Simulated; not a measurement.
# H4Ti2Fe2, a composed functional: a self-consistent calculation at fixed positions

Program: an electronic-structure code (development build), plane waves with its own PAW datasets. The cell matches entry 1525207 of the Crystallography Open Database, at 0.986 times its volume per atom.

## Input

Lengths are in Å, energies in eV and positions fractional. Keys for the starting density, mixing and convergence are left out.

```yaml
crystal:
  lattice:
    - [4.685957, 0.0, 0.0]
    - [-0.573791, 4.639665, 0.0]
    - [0.0, 0.0, 2.821727]
  atoms:
    - { symbol: H, position: [0.0, 0.0, 0.0] }
    - { symbol: Ti, position: [0.274, 0.231, 0.5] }
    - { symbol: Ti, position: [0.726, 0.769, 0.5] }
    - { symbol: H, position: [0.5, 0.0, 0.0] }
    - { symbol: H, position: [0.0, 0.5, 0.5] }
    - { symbol: H, position: [0.5, 0.5, 0.0] }
    - { symbol: Fe, position: [0.2, 0.736, 0.0] }
    - { symbol: Fe, position: [0.8, 0.264, 0.0] }
kpoints:
  mp_grid: { grid: [4, 4, 6], shift: [0.0, 0.0, 0.0] }
magnetization:
  spin_polarized: false
scf:
  occupations: { method: fermi_dirac, width: 0.0129 }
  lower_state_search: "off"
hamiltonian:
  pseudopotentials: { kind: paw }
  xc: { exchange: { b88: 0.78, rpw86: 0.22 }, correlation: vwn5 }
basis:
  ecutwfc: 420
```

## Result

- Free energy: -14170.1573 eV per cell, -1771.2697 eV per atom (its zero depends on the PAW datasets)
- Energy extrapolated to zero smearing: -14170.1552 eV per cell
- Valence electrons: 60
- k-points at the start of the run: 40
- Spin: not polarised

Electrons near each atom are the smooth valence density's integral over a sphere (radii in Å: H 0.66, Ti 1.40, Fe 1.40). The spheres may overlap, only waves up to 11 Å⁻¹ are summed, and the values aren't ionic charges.

| Atom | Electrons |
|---|---|
| H 1 | 0.81 |
| Ti 2 | 11.16 |
| Ti 3 | 11.16 |
| H 4 | 0.76 |
| H 5 | 0.74 |
| H 6 | 0.73 |
| Fe 7 | 16.19 |
| Fe 8 | 16.19 |

Long-wave Fourier components of the smooth valence density, as its integral over the cell times exp(-iG·r), in electrons:

| h k l | d, Å | Re | Im |
|---|---|---|---|
| 1 0 0 | 4.651 | 5.69 | 0.00 |
| 0 1 0 | 4.640 | -0.14 | 0.00 |
| 1 -1 0 | 3.507 | -8.53 | 0.00 |
| 1 1 0 | 3.100 | 6.58 | 0.00 |
| 0 0 1 | 2.822 | 9.58 | 0.00 |
| 1 0 1 | 2.412 | 6.83 | 0.00 |
| 1 0 -1 | 2.412 | 6.83 | 0.00 |
| 0 1 1 | 2.411 | -2.06 | 0.00 |
| 0 1 -1 | 2.411 | -2.06 | 0.00 |
| 2 0 0 | 2.325 | -24.6 | 0.00 |
| 0 2 0 | 2.320 | -28.1 | 0.00 |
| 1 -1 1 | 2.198 | -27.4 | 0.00 |
| 1 -1 -1 | 2.198 | -27.4 | 0.00 |
| 2 -1 0 | 2.189 | -13.8 | 0.00 |

This state isn't known to be the ground state.
